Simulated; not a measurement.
# Lu2Sr2Cu2S6, a composed functional: a self-consistent calculation at fixed positions

Program: an electronic-structure code (development build), plane waves with its own PAW datasets. The cell is strained, with displaced atoms. It was generated, and needn't be a real material.

## Input

Lengths are in Å, energies in eV and positions fractional. Keys for the starting density, mixing and convergence are left out.

```yaml
crystal:
  lattice:
    - [3.905324, -0.01908, -0.045871]
    - [1.984251, -6.267636, -0.032919]
    - [0.117528, -0.01545, -9.961456]
  atoms:
    - { symbol: Lu, position: [0.99772, 0.002972, 0.00084] }
    - { symbol: Lu, position: [0.997808, 0.001165, 0.50109] }
    - { symbol: Sr, position: [0.74797, 0.493722, 0.749788] }
    - { symbol: Sr, position: [0.244847, 0.499196, 0.251114] }
    - { symbol: Cu, position: [0.476596, 0.055392, 0.751527] }
    - { symbol: Cu, position: [0.532036, 0.944851, 0.24932] }
    - { symbol: S, position: [0.36092, 0.273484, 0.934807] }
    - { symbol: S, position: [0.637678, 0.726552, 0.437596] }
    - { symbol: S, position: [0.639351, 0.722778, 0.057977] }
    - { symbol: S, position: [0.369354, 0.275602, 0.562655] }
    - { symbol: S, position: [0.066112, 0.847836, 0.753773] }
    - { symbol: S, position: [0.921289, 0.149564, 0.252346] }
kpoints:
  mp_grid: { grid: [5, 3, 2], shift: [0.0, 0.5, 0.0] }
magnetization:
  spin_polarized: false
scf:
  occupations: { method: fermi_dirac, width: 0.0481 }
  lower_state_search: "off"
hamiltonian:
  pseudopotentials: { kind: paw }
  xc: { exchange: { rpw86: 0.14, rpbe: 0.86 }, correlation: pbesol }
basis:
  ecutwfc: 420
```

## Result

- Free energy: -55414.3246 eV per cell, -4617.8604 eV per atom (its zero depends on the PAW datasets)
- Energy extrapolated to zero smearing: -55414.3246 eV per cell
- Valence electrons: 144
- k-points at the start of the run: 16
- Spin: not polarised

Electrons near each atom are the smooth valence density's integral over a sphere (radii in Å: Lu 1.40, Sr 1.40, Cu 1.40, S 1.32). The spheres may overlap, only waves up to 11 Å⁻¹ are summed, and the values aren't ionic charges.

| Atom | Electrons |
|---|---|
| Lu 1 | 22.96 |
| Lu 2 | 22.96 |
| Sr 3 | 8.03 |
| Sr 4 | 8.02 |
| Cu 5 | 18.87 |
| Cu 6 | 18.83 |
| S 7 | 5.50 |
| S 8 | 5.48 |
| S 9 | 5.46 |
| S 10 | 5.49 |
| S 11 | 5.56 |
| S 12 | 5.58 |

Long-wave Fourier components of the smooth valence density, as its integral over the cell times exp(-iG·r), in electrons:

| h k l | d, Å | Re | Im |
|---|---|---|---|
| 0 0 1 | 9.959 | 0.26 | 0.29 |
| 0 1 0 | 6.258 | 64.9 | -0.91 |
| 0 1 1 | 5.306 | 11.7 | -0.12 |
| 0 1 -1 | 5.292 | -11.2 | -0.02 |
| 0 0 2 | 4.980 | -1.93 | 0.39 |
| 0 1 2 | 3.902 | 14.8 | -0.15 |
| 0 1 -2 | 3.891 | 14.7 | 0.14 |
| 1 1 0 | 3.738 | 4.12 | 1.31 |
| 1 0 0 | 3.717 | 4.15 | 1.77 |
| 1 1 1 | 3.527 | -1.98 | 0.11 |
| 1 0 1 | 3.507 | 1.37 | -0.46 |
| 1 1 -1 | 3.473 | 1.32 | -0.81 |
| 1 0 -1 | 3.458 | -1.45 | 0.30 |
| 0 0 3 | 3.320 | -0.49 | 0.27 |

This state isn't known to be the ground state.
